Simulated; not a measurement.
# Th4Ag2, r2SCAN: a self-consistent calculation at fixed positions

Program: an electronic-structure code (development build), plane waves with its own PAW datasets. The cell is disordered. It was generated, and needn't be a real material.

## Input

Lengths are in Å, energies in eV and positions fractional. Keys for the starting density, mixing and convergence are left out.

```yaml
crystal:
  lattice:
    - [4.781738, 0.030929, 0.26076]
    - [-0.206585, 6.029505, -0.229076]
    - [0.03922, -2.777265, 6.315816]
  atoms:
    - { symbol: Th, position: [0.861352, 0.859082, 0.042473] }
    - { symbol: Th, position: [0.099313, 0.286643, 0.798817] }
    - { symbol: Th, position: [0.380266, 0.722335, 0.675075] }
    - { symbol: Th, position: [0.569422, 0.394244, 0.161041] }
    - { symbol: Ag, position: [0.347047, 0.03881, 0.332029] }
    - { symbol: Ag, position: [0.886324, 0.828315, 0.458638] }
kpoints:
  mp_grid: { grid: [4, 4, 3], shift: [0.0, 0.0, 0.0] }
magnetization:
  spin_polarized: false
scf:
  occupations: { method: fermi_dirac }
  lower_state_search: "off"
hamiltonian:
  pseudopotentials: { kind: paw }
  xc: r2scan
basis:
  ecutwfc: 500
```

## Result

- Free energy: -68183.1496 eV per cell, -11363.8583 eV per atom (its zero depends on the PAW datasets)
- Energy extrapolated to zero smearing: -68183.0399 eV per cell
- Valence electrons: 86
- k-points at the start of the run: 26
- Spin: not polarised

Electrons near each atom are the smooth valence density's integral over a sphere (radii in Å: Th 1.40, Ag 1.40). The spheres may overlap, only waves up to 11 Å⁻¹ are summed, and the values aren't ionic charges.

| Atom | Electrons |
|---|---|
| Th 1 | 8.67 |
| Th 2 | 8.65 |
| Th 3 | 8.63 |
| Th 4 | 8.64 |
| Ag 5 | 18.20 |
| Ag 6 | 18.30 |

Long-wave Fourier components of the smooth valence density, as the integral over the cell of the density times exp(-iG·r), in electrons:

| h k l | d, Å | Re | Im |
|---|---|---|---|
| 0 0 1 | 6.200 | -12.9 | -12.7 |
| 0 1 0 | 5.431 | 19.4 | 12.0 |
| 0 1 -1 | 5.422 | -11.9 | 0.19 |
| 1 0 0 | 4.782 | 1.65 | -3.20 |
| 1 0 1 | 3.871 | -0.44 | 11.6 |
| 1 0 -1 | 3.708 | -4.00 | -5.68 |
| 1 -1 1 | 3.672 | -27.7 | 5.24 |
| 1 -1 0 | 3.602 | 14.8 | -14.0 |
| 1 1 0 | 3.576 | -9.48 | 4.26 |
| 1 1 -1 | 3.507 | 3.46 | -9.07 |
| 0 1 1 | 3.413 | -13.0 | -24.3 |
| 0 1 -2 | 3.407 | 1.81 | 1.19 |
| 0 0 2 | 3.100 | 0.81 | 11.2 |
| 0 2 -1 | 3.017 | 0.51 | 14.1 |

This state isn't known to be the ground state.
